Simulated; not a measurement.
# CsFe2As2, r2SCAN: a self-consistent calculation at fixed positions

Program: an electronic-structure code (development build), plane waves with its own PAW datasets. The cell is a known structure type with other elements put in, at an estimated volume. It was generated, and needn't be a real material.

## Input

Lengths are in Å, energies in eV and positions fractional. Keys for the starting density, mixing and convergence are left out.

```yaml
crystal:
  lattice:
    - [0.0, 4.098982, 0.0]
    - [4.098982, 0.0, 0.0]
    - [2.049491, 2.049491, -6.457388]
  atoms:
    - { symbol: Cs, position: [0.0, 0.0, 0.0] }
    - { symbol: Fe, position: [0.25, 0.75, 0.5] }
    - { symbol: Fe, position: [0.75, 0.25, 0.5] }
    - { symbol: As, position: [0.36, 0.36, 0.28] }
    - { symbol: As, position: [0.64, 0.64, 0.72] }
kpoints:
  mp_grid: { grid: [5, 5, 3], shift: [0.5, 0.5, 0.0] }
magnetization:
  spin_polarized: false
scf:
  occupations: { method: fermi_dirac, width: 0.1229 }
  lower_state_search: "off"
hamiltonian:
  pseudopotentials: { kind: paw }
  xc: r2scan
basis:
  ecutwfc: 500
```

## Result

- Free energy: -24385.9426 eV per cell, -4877.1885 eV per atom (its zero depends on the PAW datasets)
- Energy extrapolated to zero smearing: -24385.7973 eV per cell
- Valence electrons: 71
- k-points at the start of the run: 24
- Spin: not polarised

Electrons near each atom are the smooth valence density's integral over a sphere (radii in Å: Cs 1.40, Fe 1.40, As 1.40). The spheres may overlap, only waves up to 11 Å⁻¹ are summed, and the values aren't ionic charges.

| Atom | Electrons |
|---|---|
| Cs 1 | 6.76 |
| Fe 2 | 15.54 |
| Fe 3 | 15.54 |
| As 4 | 14.15 |
| As 5 | 14.15 |

Long-wave Fourier components of the smooth valence density, as its integral over the cell times exp(-iG·r), in electrons:

| h k l | d, Å | Re | Im |
|---|---|---|---|
| 0 0 1 | 6.457 | -27.7 | 0.00 |
| 0 1 0 | 3.907 | -10.3 | 0.00 |
| 0 1 1 | 3.907 | -10.3 | 0.00 |
| 1 0 0 | 3.907 | -10.3 | 0.00 |
| 1 0 1 | 3.907 | -10.3 | 0.00 |
| 0 0 2 | 3.229 | 7.55 | 0.00 |
| 0 1 2 | 2.969 | 20.4 | 0.00 |
| 0 1 -1 | 2.969 | 20.4 | 0.00 |
| 1 0 2 | 2.969 | 20.4 | 0.00 |
| 1 0 -1 | 2.969 | 20.4 | 0.00 |
| 1 1 1 | 2.898 | 0.07 | 0.00 |
| 1 -1 0 | 2.898 | 0.07 | 0.00 |
| 1 1 0 | 2.644 | 19.9 | 0.00 |
| 1 1 2 | 2.644 | 19.9 | 0.00 |

This state isn't known to be the ground state.
